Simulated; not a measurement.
# La4Mg2InGe4, LDA: a self-consistent calculation at fixed positions

Program: an electronic-structure code (development build), plane waves with its own PAW datasets. The cell is a known structure type with other elements put in, at an estimated volume, with no exact symmetry. It was generated, and needn't be a real material.

## Input

Lengths are in Å, energies in eV and positions fractional. Keys for the starting density, mixing and convergence are left out.

```yaml
crystal:
  lattice:
    - [0.03029843, 4.37365606, 0.04399767]
    - [7.68622912, -2.13115517, -0.18744588]
    - [2.25761846, -0.0549667, -6.75858258]
  atoms:
    - { symbol: La, position: [0.339947, 0.694753, 0.947707] }
    - { symbol: La, position: [0.652544, 0.30893, 0.057199] }
    - { symbol: La, position: [0.594384, 0.176687, 0.621144] }
    - { symbol: La, position: [0.409023, 0.833504, 0.371438] }
    - { symbol: Mg, position: [0.21325, 0.433874, 0.375682] }
    - { symbol: Mg, position: [0.781468, 0.560811, 0.628533] }
    - { symbol: In, position: [0.994423, 0.999425, 0.002404] }
    - { symbol: Ge, position: [0.066877, 0.129628, 0.338582] }
    - { symbol: Ge, position: [0.926949, 0.869626, 0.653797] }
    - { symbol: Ge, position: [0.219088, 0.425076, 0.714662] }
    - { symbol: Ge, position: [0.801353, 0.578763, 0.280637] }
kpoints:
  mp_grid: { grid: [4, 3, 3], shift: [0.5, 0.5, 0.5] }
magnetization:
  spin_polarized: false
scf:
  occupations: { method: fermi_dirac }
  lower_state_search: "off"
hamiltonian:
  pseudopotentials: { kind: paw }
  xc: lda
basis:
  ecutwfc: 420
```

## Result

- Free energy: -50433.2414 eV per cell, -4584.8401 eV per atom (its zero depends on the PAW datasets)
- Energy extrapolated to zero smearing: -50433.1288 eV per cell
- Valence electrons: 133
- k-points at the start of the run: 18
- Spin: not polarised

Electrons near each atom are the smooth valence density's integral over a sphere (radii in Å: La 1.40, Mg 1.40, In 1.40, Ge 1.40). The spheres may overlap, only waves up to 11 Å⁻¹ are summed, and the values aren't ionic charges.

| Atom | Electrons |
|---|---|
| La 1 | 8.39 |
| La 2 | 8.39 |
| La 3 | 8.43 |
| La 4 | 8.43 |
| Mg 5 | 9.67 |
| Mg 6 | 9.67 |
| In 7 | 11.60 |
| Ge 8 | 13.30 |
| Ge 9 | 13.25 |
| Ge 10 | 13.35 |
| Ge 11 | 13.34 |

Long-wave Fourier components of the smooth valence density, as its integral over the cell times exp(-iG·r), in electrons:

| h k l | d, Å | Re | Im |
|---|---|---|---|
| 0 1 0 | 7.251 | -8.43 | -0.13 |
| 0 0 1 | 6.707 | -16.7 | -0.96 |
| 0 1 1 | 6.044 | 3.02 | -0.47 |
| 0 1 -1 | 4.260 | 11.5 | 1.37 |
| 1 0 0 | 4.210 | 21.9 | 0.37 |
| 1 -1 0 | 4.163 | 20.3 | -0.11 |
| 0 2 1 | 3.765 | -22.9 | -0.62 |
| 1 -1 -1 | 3.738 | -1.84 | -1.15 |
| 1 0 1 | 3.698 | -3.71 | -1.62 |
| 0 2 0 | 3.626 | 16.5 | 0.70 |
| 0 1 2 | 3.531 | 18.6 | 0.64 |
| 1 0 -1 | 3.447 | -5.42 | 1.71 |
| 1 -1 1 | 3.365 | -6.78 | 0.90 |
| 0 0 2 | 3.354 | -11.9 | -1.43 |

This state isn't known to be the ground state.
